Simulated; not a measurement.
# SrBr2C, a composed functional: a self-consistent calculation at fixed positions

Program: an electronic-structure code (development build), plane waves with its own PAW datasets. The cell is a known structure type with other elements put in, at an estimated volume. It was generated, and needn't be a real material.

## Input

Lengths are in Å, energies in eV and positions fractional. Keys for the starting density, mixing and convergence are left out.

```yaml
crystal:
  lattice:
    - [2.48365, 4.301805, 0.0]
    - [-2.48365, 4.301805, 0.0]
    - [-2.48365, 1.433931, 6.262671]
  atoms:
    - { symbol: Sr, position: [0.5, 0.0, 0.5001] }
    - { symbol: Br, position: [0.082, 0.836, 0.246] }
    - { symbol: Br, position: [0.918, 0.164, 0.754] }
    - { symbol: C, position: [0.0, 0.0, 0.0] }
kpoints:
  mp_grid: { grid: [3, 3, 2], shift: [0, 0, 0] }
magnetization:
  spin_polarized: false
scf:
  occupations: { method: cold, width: 0.0168 }
hamiltonian:
  pseudopotentials: { kind: paw }
  xc: { preset: r2scan0, exx: 0.193 }
basis:
  ecutwfc: 500
```

## Result

The hybrid ran on the mesh above. Its free energy and density were then corrected to a 4×5×3 mesh, by adding the change that an r2SCAN run showed between the two meshes.

- Free energy: -9383.7118 eV per cell, -2345.9280 eV per atom (its zero depends on the PAW datasets)
- Valence electrons: 28
- k-points at the start of the run: 8
- Spin: not polarised

Electrons near each atom are the smooth valence density's integral over a sphere (radii in Å: Sr 1.40, Br 1.40, C 1.06). The spheres may overlap, only waves up to 11 Å⁻¹ are summed, and the values aren't ionic charges.

| Atom | Electrons |
|---|---|
| Sr 1 | 7.97 |
| Br 2 | 6.97 |
| Br 3 | 6.97 |
| C 4 | 4.95 |

Long-wave Fourier components of the smooth valence density, as its integral over the cell times exp(-iG·r), in electrons:

| h k l | d, Å | Re | Im |
|---|---|---|---|
| 0 0 1 | 6.263 | -4.03 | 0.00 |
| 0 1 1 | 4.193 | 4.64 | 0.00 |
| 1 0 0 | 4.193 | 4.65 | 0.00 |
| 1 1 0 | 4.193 | 4.65 | 0.00 |
| 0 1 0 | 3.911 | 13.2 | 0.00 |
| 1 0 -1 | 3.911 | 13.2 | 0.00 |
| 1 1 1 | 3.911 | 13.2 | 0.00 |
| 1 0 1 | 3.172 | 4.62 | 0.00 |
| 1 1 -1 | 3.172 | 4.62 | 0.00 |
| 0 1 2 | 3.172 | 4.62 | -0.01 |
| 0 0 2 | 3.131 | 1.65 | -0.01 |
| 0 1 -1 | 2.830 | -6.34 | 0.00 |
| 1 0 -2 | 2.830 | -6.34 | -0.01 |
| 1 1 2 | 2.830 | -6.34 | 0.01 |

This state isn't known to be the ground state.
